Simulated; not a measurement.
# In2Ni2O6, r2SCAN: a self-consistent calculation at fixed positions

Program: an electronic-structure code (development build), plane waves with its own PAW datasets. The cell is a known structure type with other elements put in, then strained and with its atoms displaced. It was generated, and needn't be a real material.

## Input

Lengths are in Å, energies in eV and positions fractional. Keys for the starting density, mixing and convergence are left out.

```yaml
crystal:
  lattice:
    - [3.394756, 0.017347, -0.010856]
    - [-1.682355, 2.952103, 0.023497]
    - [-0.039728, 0.076351, 12.400219]
  atoms:
    - { symbol: In, position: [0.041348, 0.012285, 0.020616] }
    - { symbol: In, position: [0.984009, 0.963499, 0.504808] }
    - { symbol: Ni, position: [0.695717, 0.331374, 0.250916] }
    - { symbol: Ni, position: [0.228335, 0.592402, 0.747758] }
    - { symbol: O, position: [0.67293, 0.317146, 0.094453] }
    - { symbol: O, position: [0.381452, 0.703432, 0.572538] }
    - { symbol: O, position: [0.632937, 0.300168, 0.404069] }
    - { symbol: O, position: [0.251385, 0.67498, 0.913854] }
    - { symbol: O, position: [0.989778, 0.955784, 0.250139] }
    - { symbol: O, position: [0.01986, 0.016408, 0.726107] }
kpoints:
  mp_grid: { grid: [6, 6, 2], shift: [0.5, 0.5, 0.5] }
magnetization:
  spin_polarized: false
scf:
  occupations: { method: fermi_dirac, width: 0.0512 }
  lower_state_search: "off"
hamiltonian:
  pseudopotentials: { kind: paw }
  xc: r2scan
basis:
  ecutwfc: 500
```

## Result

- Free energy: -26321.1427 eV per cell, -2632.1143 eV per atom (its zero depends on the PAW datasets)
- Energy extrapolated to zero smearing: -26321.1198 eV per cell
- Valence electrons: 98
- k-points at the start of the run: 36
- Spin: not polarised

Electrons near each atom are the smooth valence density's integral over a sphere (radii in Å: In 1.40, Ni 1.38, O 0.95). The spheres may overlap, only waves up to 11 Å⁻¹ are summed, and the values aren't ionic charges.

| Atom | Electrons |
|---|---|
| In 1 | 11.49 |
| In 2 | 11.56 |
| Ni 3 | 18.07 |
| Ni 4 | 17.85 |
| O 5 | 5.72 |
| O 6 | 5.72 |
| O 7 | 5.63 |
| O 8 | 5.59 |
| O 9 | 5.60 |
| O 10 | 5.63 |

Long-wave Fourier components of the smooth valence density, as its integral over the cell times exp(-iG·r), in electrons:

| h k l | d, Å | Re | Im |
|---|---|---|---|
| 0 0 1 | 12.399 | -1.56 | -2.31 |
| 0 0 2 | 6.200 | -12.2 | -4.75 |
| 0 0 3 | 4.133 | 1.31 | -1.98 |
| 0 0 4 | 3.100 | 39.3 | -2.46 |
| 0 1 0 | 2.961 | -0.89 | -2.50 |
| 1 0 0 | 2.958 | 12.4 | -2.26 |
| 1 -1 0 | 2.932 | -4.98 | -4.57 |
| 0 1 1 | 2.888 | -27.0 | -7.56 |
| 1 0 1 | 2.878 | 36.2 | 3.91 |
| 1 0 -1 | 2.877 | -30.8 | -9.58 |
| 0 1 -1 | 2.872 | 24.3 | 2.49 |
| 1 -1 -1 | 2.861 | 24.9 | -1.26 |
| 1 -1 1 | 2.846 | -30.1 | -2.76 |
| 0 1 2 | 2.684 | 19.6 | 2.29 |

This state isn't known to be the ground state.
